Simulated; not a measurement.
# WFeBa2O6, PBE: a self-consistent calculation at fixed positions

Program: an electronic-structure code (development build), plane waves with its own PAW datasets. The cell matches entry 1531103 of the Crystallography Open Database, at 1.029 times its volume per atom.

## Input

Lengths are in Å, energies in eV and positions fractional. Keys for the starting density, mixing and convergence are left out.

```yaml
crystal:
  lattice:
    - [-2.90002483, 2.90002483, 4.09450309]
    - [2.90002483, -2.90002483, 4.09450309]
    - [2.90002483, 2.90002483, -4.09450309]
  atoms:
    - { symbol: W, position: [0.0, 0.0, 0.0], spin: 1.0 }
    - { symbol: Fe, position: [0.5, 0.5, 0.0], spin: 4.0 }
    - { symbol: Ba, position: [0.75, 0.25, 0.5] }
    - { symbol: Ba, position: [0.25, 0.75, 0.5] }
    - { symbol: O, position: [0.24, 0.238, 0.478] }
    - { symbol: O, position: [0.238, 0.76, 0.998] }
    - { symbol: O, position: [0.76, 0.762, 0.522] }
    - { symbol: O, position: [0.762, 0.24, 0.002] }
    - { symbol: O, position: [0.236, 0.236, 0.0] }
    - { symbol: O, position: [0.764, 0.764, 0.0] }
kpoints:
  mp_grid: { grid: [4, 4, 5], shift: [0.0, 0.0, 0.0] }
magnetization:
  spin_polarized: true
scf:
  occupations: { method: methfessel_paxton, width: 0.0547 }
hamiltonian:
  pseudopotentials: { kind: paw }
  xc: pbe
basis:
  ecutwfc: 420
```

## Result

- Free energy: -30177.8478 eV per cell, -3017.7848 eV per atom (its zero depends on the PAW datasets)
- Energy extrapolated to zero smearing: -30177.8480 eV per cell
- Valence electrons: 86
- k-points at the start of the run: 42
- Spin: collinear
- Total spin moment of the cell: about 4.0 μB

Electrons near each atom are the smooth valence density's integral over a sphere (radii in Å: W 1.40, Fe 1.40, Ba 1.40, O 0.95). The spheres may overlap, only waves up to 11 Å⁻¹ are summed, and the values aren't ionic charges. The spin moments are the program's own, from other spheres that don't overlap.

| Atom | Electrons | Spin moment, μB |
|---|---|---|
| W 1 | 13.30 | -0.06 |
| Fe 2 | 15.32 | 3.50 |
| Ba 3 | 7.39 | -0.01 |
| Ba 4 | 7.39 | -0.01 |
| O 5 | 5.71 | 0.07 |
| O 6 | 5.71 | 0.07 |
| O 7 | 5.71 | 0.07 |
| O 8 | 5.71 | 0.07 |
| O 9 | 5.72 | 0.07 |
| O 10 | 5.72 | 0.07 |

Long-wave Fourier components of the smooth valence density, as its integral over the cell times exp(-iG·r), in electrons:

| h k l | d, Å | Re | Im |
|---|---|---|---|
| 0 1 0 | 4.733 | -0.86 | 0.00 |
| 0 1 -1 | 4.733 | -0.86 | 0.00 |
| 1 0 0 | 4.733 | -0.86 | 0.00 |
| 1 0 -1 | 4.733 | -0.86 | 0.00 |
| 0 0 1 | 4.101 | 22.1 | 0.00 |
| 1 -1 0 | 4.101 | 22.1 | 0.00 |
| 1 1 -1 | 4.095 | 22.2 | 0.00 |
| 1 -1 1 | 2.900 | 15.7 | 0.00 |
| 1 -1 -1 | 2.900 | 15.7 | 0.00 |
| 0 2 -1 | 2.898 | 15.7 | 0.00 |
| 1 1 0 | 2.898 | 15.7 | 0.00 |
| 1 1 -2 | 2.898 | 15.7 | 0.00 |
| 2 0 -1 | 2.898 | 15.7 | 0.00 |
| 0 1 1 | 2.473 | -5.01 | 0.00 |

This state isn't known to be the ground state.
